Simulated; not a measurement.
# Zn2S2, a composed functional: a self-consistent calculation at fixed positions

Program: an electronic-structure code (development build), plane waves with its own PAW datasets. The cell matches entry 9011665 of the Crystallography Open Database, at 0.976 times its volume per atom.

## Input

Lengths are in Å, energies in eV and positions fractional. Keys for the starting density, mixing and convergence are left out.

```yaml
crystal:
  lattice:
    - [3.78050542, 0.0, 0.0]
    - [-1.89025271, 3.27401094, 0.0]
    - [0.0, 0.0, 6.18411723]
  atoms:
    - { symbol: Zn, position: [0.66667, 0.33333, 0.0] }
    - { symbol: Zn, position: [0.33334, 0.66667, 0.5] }
    - { symbol: S, position: [0.66667, 0.33333, 0.375] }
    - { symbol: S, position: [0.33334, 0.66667, 0.875] }
kpoints:
  mp_grid: { grid: [6, 6, 3], shift: [0.0, 0.0, 0.0] }
magnetization:
  spin_polarized: false
scf:
  occupations: { method: fermi_dirac, width: 0.0167 }
  lower_state_search: "off"
hamiltonian:
  pseudopotentials: { kind: paw }
  xc: { exchange: { rpw86: 0.48, rpbe: 0.52 }, correlation: pbe }
basis:
  ecutwfc: 420
```

## Result

- Free energy: -8496.4961 eV per cell, -2124.1240 eV per atom (its zero depends on the PAW datasets)
- Energy extrapolated to zero smearing: -8496.4961 eV per cell
- Valence electrons: 36
- k-points at the start of the run: 14
- Spin: not polarised

Electrons near each atom are the smooth valence density's integral over a sphere (radii in Å: Zn 1.40, S 1.32). The spheres may overlap, only waves up to 11 Å⁻¹ are summed, and the values aren't ionic charges.

| Atom | Electrons |
|---|---|
| Zn 1 | 11.58 |
| Zn 2 | 11.58 |
| S 3 | 5.50 |
| S 4 | 5.50 |

Long-wave Fourier components of the smooth valence density, as its integral over the cell times exp(-iG·r), in electrons:

| h k l | d, Å | Re | Im |
|---|---|---|---|
| 1 0 0 | 3.274 | -11.9 | 0.00 |
| 0 1 0 | 3.274 | -11.9 | 0.00 |
| 1 -1 0 | 3.274 | -11.9 | 0.00 |
| 0 0 2 | 3.092 | 17.1 | 5.63 |
| 0 1 1 | 2.893 | -3.06 | -11.2 |
| 0 1 -1 | 2.893 | 3.06 | -11.2 |
| 1 0 1 | 2.893 | 3.06 | 11.2 |
| 1 0 -1 | 2.893 | -3.06 | 11.2 |
| 1 -1 1 | 2.893 | -3.06 | -11.2 |
| 1 -1 -1 | 2.893 | 3.06 | -11.2 |
| 0 1 2 | 2.248 | -7.02 | -1.30 |
| 0 1 -2 | 2.248 | -7.02 | 1.30 |
| 1 0 2 | 2.248 | -7.02 | -1.30 |
| 1 0 -2 | 2.248 | -7.02 | 1.30 |

This state isn't known to be the ground state.
